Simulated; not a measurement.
# Li5O5Sb, PBEsol: a self-consistent calculation at fixed positions

Program: an electronic-structure code (development build), plane waves with its own PAW datasets. The cell is strained, with displaced atoms. It was generated, and needn't be a real material.

## Input

Lengths are in Å, energies in eV and positions fractional. Keys for the starting density, mixing and convergence are left out.

```yaml
crystal:
  lattice:
    - [0.017513, 4.022545, 0.006851]
    - [4.871406, -1.9899, -0.041621]
    - [1.93958, -0.00111, -5.524985]
  atoms:
    - { symbol: Li, position: [0.291438, 0.62146, 0.857745] }
    - { symbol: Li, position: [0.692185, 0.376563, 0.142956] }
    - { symbol: O, position: [0.1528, 0.317004, 0.182893] }
    - { symbol: O, position: [0.75822, 0.648795, 0.884022] }
    - { symbol: Sb, position: [0.985636, 0.041405, 0.018992] }
    - { symbol: O, position: [0.189204, 0.367821, 0.680032] }
    - { symbol: O, position: [0.782678, 0.636312, 0.335432] }
    - { symbol: Li, position: [0.007227, 0.962118, 0.513265] }
    - { symbol: Li, position: [0.226108, 0.557243, 0.302386] }
    - { symbol: Li, position: [0.713765, 0.44694, 0.611343] }
    - { symbol: O, position: [0.517079, 0.978728, 0.99142] }
kpoints:
  mp_grid: { grid: [5, 4, 3], shift: [0.5, 0.0, 0.5] }
magnetization:
  spin_polarized: false
scf:
  occupations: { method: fermi_dirac }
  lower_state_search: "off"
hamiltonian:
  pseudopotentials: { kind: paw }
  xc: pbesol
basis:
  ecutwfc: 420
```

## Result

- Free energy: -10231.5685 eV per cell, -930.1426 eV per atom (its zero depends on the PAW datasets)
- Energy extrapolated to zero smearing: -10231.5684 eV per cell
- Valence electrons: 60
- k-points at the start of the run: 31
- Spin: not polarised

Electrons near each atom are the smooth valence density's integral over a sphere (radii in Å: Li 1.40, O 0.95, Sb 1.40). The spheres may overlap, only waves up to 11 Å⁻¹ are summed, and the values aren't ionic charges.

| Atom | Electrons |
|---|---|
| Li 1 | 4.12 |
| Li 2 | 4.51 |
| O 3 | 5.81 |
| O 4 | 5.65 |
| Sb 5 | 13.84 |
| O 6 | 5.64 |
| O 7 | 5.69 |
| Li 8 | 2.84 |
| Li 9 | 4.69 |
| Li 10 | 4.60 |
| O 11 | 5.78 |

Long-wave Fourier components of the smooth valence density, as its integral over the cell times exp(-iG·r), in electrons:

| h k l | d, Å | Re | Im |
|---|---|---|---|
| 0 0 1 | 5.510 | 17.0 | -2.75 |
| 0 1 0 | 4.592 | -2.10 | -2.00 |
| 0 1 1 | 4.319 | 12.2 | -2.03 |
| 1 0 0 | 3.697 | 11.9 | 2.56 |
| 1 -1 0 | 3.672 | 15.4 | 5.37 |
| 1 0 1 | 3.279 | 3.16 | -1.22 |
| 1 -1 -1 | 3.272 | 3.79 | 6.11 |
| 0 1 -1 | 3.055 | 13.2 | -0.70 |
| 1 0 -1 | 2.897 | 0.56 | 4.75 |
| 1 -1 1 | 2.877 | 1.64 | 4.06 |
| 0 1 2 | 2.821 | 3.64 | -0.73 |
| 0 0 2 | 2.755 | 4.74 | -0.88 |
| 1 1 1 | 2.499 | 1.03 | -2.33 |
| 1 -2 -1 | 2.481 | -0.54 | 6.05 |

This state isn't known to be the ground state.
